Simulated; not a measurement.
# Sn4Sr2Cu2, PBE: a self-consistent calculation at fixed positions

Program: an electronic-structure code (development build), plane waves with its own PAW datasets. The cell is strained, with displaced atoms. It was generated, and needn't be a real material.

## Input

Lengths are in Å, energies in eV and positions fractional. Keys for the starting density, mixing and convergence are left out.

```yaml
crystal:
  lattice:
    - [4.62978, 0.084814, -0.003414]
    - [2.133478, -10.165271, -0.321122]
    - [0.003377, -0.147699, -4.522103]
  atoms:
    - { symbol: Sn, position: [0.050792, 0.89374, 0.754727] }
    - { symbol: Sn, position: [0.939908, 0.104767, 0.276284] }
    - { symbol: Sr, position: [0.438553, 0.215642, 0.75736] }
    - { symbol: Sr, position: [0.532145, 0.758248, 0.254129] }
    - { symbol: Sn, position: [0.761978, 0.488131, 0.751429] }
    - { symbol: Sn, position: [0.278166, 0.48293, 0.258024] }
    - { symbol: Cu, position: [0.153337, 0.661568, 0.729985] }
    - { symbol: Cu, position: [0.83595, 0.340708, 0.219307] }
kpoints:
  mp_grid: { grid: [4, 2, 4], shift: [0.5, 0.0, 0.0] }
magnetization:
  spin_polarized: false
scf:
  occupations: { method: fermi_dirac }
  lower_state_search: "off"
hamiltonian:
  pseudopotentials: { kind: paw }
  xc: pbe
basis:
  ecutwfc: 420
```

## Result

- Free energy: -44437.7297 eV per cell, -5554.7162 eV per atom (its zero depends on the PAW datasets)
- Energy extrapolated to zero smearing: -44437.6668 eV per cell
- Valence electrons: 114
- k-points at the start of the run: 16
- Spin: not polarised

Electrons near each atom are the smooth valence density's integral over a sphere (radii in Å: Sn 1.40, Sr 1.40, Cu 1.40). The spheres may overlap, only waves up to 11 Å⁻¹ are summed, and the values aren't ionic charges.

| Atom | Electrons |
|---|---|
| Sn 1 | 12.29 |
| Sn 2 | 12.29 |
| Sr 3 | 8.04 |
| Sr 4 | 8.05 |
| Sn 5 | 12.28 |
| Sn 6 | 12.25 |
| Cu 7 | 18.52 |
| Cu 8 | 18.66 |

Long-wave Fourier components of the smooth valence density, as its integral over the cell times exp(-iG·r), in electrons:

| h k l | d, Å | Re | Im |
|---|---|---|---|
| 0 1 0 | 10.187 | -22.8 | -1.96 |
| 0 2 0 | 5.093 | -0.90 | 2.04 |
| 1 0 0 | 4.548 | 24.4 | 0.14 |
| 0 0 1 | 4.515 | -0.66 | 0.32 |
| 1 1 0 | 4.478 | 29.7 | 0.09 |
| 0 1 1 | 4.229 | -29.2 | -2.45 |
| 0 1 -1 | 4.034 | 26.5 | -4.66 |
| 1 -1 0 | 3.890 | -18.6 | -1.32 |
| 1 2 0 | 3.761 | -11.6 | 2.30 |
| 0 2 1 | 3.491 | 12.1 | 5.95 |
| 0 3 0 | 3.396 | 2.06 | -6.56 |
| 0 2 -1 | 3.276 | -14.3 | 5.88 |
| 1 0 -1 | 3.222 | -17.0 | 0.17 |
| 1 1 1 | 3.207 | -24.4 | -6.91 |

This state isn't known to be the ground state.
